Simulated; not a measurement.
# O6Cr2, r2SCAN +U: a self-consistent calculation at fixed positions

Program: an electronic-structure code (development build), plane waves with its own PAW datasets. The cell is strained, with displaced atoms. It was generated, and needn't be a real material.

## Input

Lengths are in Å, energies in eV and positions fractional. Keys for the starting density, mixing and convergence are left out.

```yaml
crystal:
  lattice:
    - [2.39104967, 4.33687383, -0.00437886]
    - [2.51020778, -4.40356171, -0.05905436]
    - [0.07606953, -0.03669526, -5.92774566]
  atoms:
    - { symbol: O, position: [0.14693398, 0.46318762, 0.75327244] }
    - { symbol: O, position: [0.46378492, 0.13976515, 0.24864759] }
    - { symbol: Cr, position: [0.90017546, 0.10409652, 0.76235868], spin: 3.0 }
    - { symbol: Cr, position: [0.09963238, 0.89183596, 0.25277223], spin: 3.0 }
    - { symbol: O, position: [0.89456408, 0.89125909, 0.99998843] }
    - { symbol: O, position: [0.89533863, 0.88830147, 0.50391389] }
    - { symbol: O, position: [0.65180396, 0.20275728, 0.74713083] }
    - { symbol: O, position: [0.2041876, 0.66409898, 0.24035511] }
kpoints:
  mp_grid: { grid: [4, 4, 3], shift: [0.5, 0.5, 0.5] }
magnetization:
  spin_polarized: true
scf:
  occupations: { method: fermi_dirac }
hamiltonian:
  pseudopotentials: { kind: paw }
  xc: r2scan
  hubbard:
    projectors: all-electron-ortho-atomic
    sites: [{ species: Cr, l: d, u_eff: 6.03 }]
basis:
  ecutwfc: 500
```

## Result

- Free energy: -10156.9890 eV per cell, -1269.6236 eV per atom (its zero depends on the PAW datasets)
- Energy extrapolated to zero smearing: -10156.9861 eV per cell
- Valence electrons: 64
- k-points at the start of the run: 24
- Spin: collinear
- Total spin moment of the cell: about 0.0 μB

Electrons near each atom are the smooth valence density's integral over a sphere (radii in Å: O 0.95, Cr 1.40). The spheres may overlap, only waves up to 11 Å⁻¹ are summed, and the values aren't ionic charges. The spin moments are the program's own, from other spheres that don't overlap.

| Atom | Electrons | Spin moment, μB |
|---|---|---|
| O 1 | 5.66 | -0.45 |
| O 2 | 5.68 | -0.39 |
| Cr 3 | 16.34 | 0.86 |
| Cr 4 | 16.72 | 0.63 |
| O 5 | 5.76 | -0.14 |
| O 6 | 5.68 | -0.17 |
| O 7 | 5.71 | -0.38 |
| O 8 | 5.83 | -0.24 |

Long-wave Fourier components of the smooth valence density, as the integral over the cell of the density times exp(-iG·r), in electrons:

| h k l | d, Å | Re | Im |
|---|---|---|---|
| 0 0 1 | 5.926 | 1.10 | 0.11 |
| 1 -1 0 | 4.369 | 2.10 | -0.67 |
| 0 1 0 | 4.323 | 22.3 | 1.25 |
| 1 0 0 | 4.225 | 22.3 | 0.40 |
| 0 1 1 | 3.541 | 18.7 | -4.08 |
| 1 -1 -1 | 3.537 | 25.1 | 0.54 |
| 1 -1 1 | 3.497 | -25.1 | 1.82 |
| 1 0 1 | 3.467 | -16.8 | 3.64 |
| 0 1 -1 | 3.446 | -17.8 | 3.30 |
| 1 0 -1 | 3.414 | 17.9 | -3.38 |
| 0 0 2 | 2.963 | -26.5 | 0.93 |
| 1 -2 0 | 2.534 | 4.62 | -13.4 |
| 0 1 2 | 2.477 | -3.42 | 10.1 |
| 2 -1 0 | 2.474 | 6.18 | 13.0 |

This state isn't known to be the ground state.
